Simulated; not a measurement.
# O8S2Cd2, PBE: a self-consistent calculation at fixed positions

Program: an electronic-structure code (development build), plane waves with its own PAW datasets. The cell is strained, with displaced atoms. It was generated, and needn't be a real material.

## Input

Lengths are in Å, energies in eV and positions fractional. Keys for the starting density, mixing and convergence are left out.

```yaml
crystal:
  lattice:
    - [4.635478, 0.033523, -0.079557]
    - [0.033672, 4.854715, 0.107819]
    - [-0.111046, 0.149829, 6.373433]
  atoms:
    - { symbol: O, position: [0.361898, 0.642044, 0.975869] }
    - { symbol: O, position: [0.59736, 0.167237, 0.506343] }
    - { symbol: S, position: [0.647538, 0.729227, 0.980044] }
    - { symbol: S, position: [0.305337, 0.254386, 0.489074] }
    - { symbol: O, position: [0.706386, 0.04509, 0.024587] }
    - { symbol: O, position: [0.32417, 0.542877, 0.51071] }
    - { symbol: Cd, position: [0.162351, 0.23605, 0.97913] }
    - { symbol: Cd, position: [0.885622, 0.77254, 0.520243] }
    - { symbol: O, position: [0.780691, 0.599595, 0.157313] }
    - { symbol: O, position: [0.778817, 0.637527, 0.817661] }
    - { symbol: O, position: [0.182985, 0.103166, 0.694288] }
    - { symbol: O, position: [0.173635, 0.089344, 0.311586] }
kpoints:
  mp_grid: { grid: [4, 4, 3], shift: [0.0, 0.0, 0.5] }
magnetization:
  spin_polarized: false
scf:
  occupations: { method: fermi_dirac }
  lower_state_search: "off"
hamiltonian:
  pseudopotentials: { kind: paw }
  xc: pbe
basis:
  ecutwfc: 420
```

## Result

- Free energy: -22844.2535 eV per cell, -1903.6878 eV per atom (its zero depends on the PAW datasets)
- Energy extrapolated to zero smearing: -22844.2535 eV per cell
- Valence electrons: 100
- k-points at the start of the run: 26
- Spin: not polarised

Electrons near each atom are the smooth valence density's integral over a sphere (radii in Å: O 0.95, S 1.32, Cd 1.40). The spheres may overlap, only waves up to 11 Å⁻¹ are summed, and the values aren't ionic charges.

| Atom | Electrons |
|---|---|
| O 1 | 6.10 |
| O 2 | 6.06 |
| S 3 | 11.62 |
| S 4 | 10.11 |
| O 5 | 5.79 |
| O 6 | 6.00 |
| Cd 7 | 18.82 |
| Cd 8 | 18.62 |
| O 9 | 6.10 |
| O 10 | 6.28 |
| O 11 | 5.89 |
| O 12 | 5.87 |

Long-wave Fourier components of the smooth valence density, as the integral over the cell of the density times exp(-iG·r), in electrons:

| h k l | d, Å | Re | Im |
|---|---|---|---|
| 0 0 1 | 6.366 | 1.37 | 5.91 |
| 0 1 0 | 4.850 | 3.53 | 0.42 |
| 1 0 0 | 4.633 | 12.3 | -3.28 |
| 0 1 1 | 3.947 | -5.75 | -13.8 |
| 1 0 -1 | 3.810 | -4.46 | -8.33 |
| 0 1 -1 | 3.775 | -1.93 | -12.2 |
| 1 0 1 | 3.685 | -1.75 | -5.26 |
| 1 1 0 | 3.376 | -24.4 | 0.54 |
| 1 -1 0 | 3.325 | 34.8 | -3.88 |
| 0 0 2 | 3.183 | 38.0 | -0.53 |
| 1 -1 -1 | 3.018 | 1.57 | 15.8 |
| 1 1 1 | 2.991 | -5.20 | -27.2 |
| 1 1 -1 | 2.975 | -4.43 | -21.4 |
| 1 -1 1 | 2.881 | 0.64 | 23.6 |

This state isn't known to be the ground state.
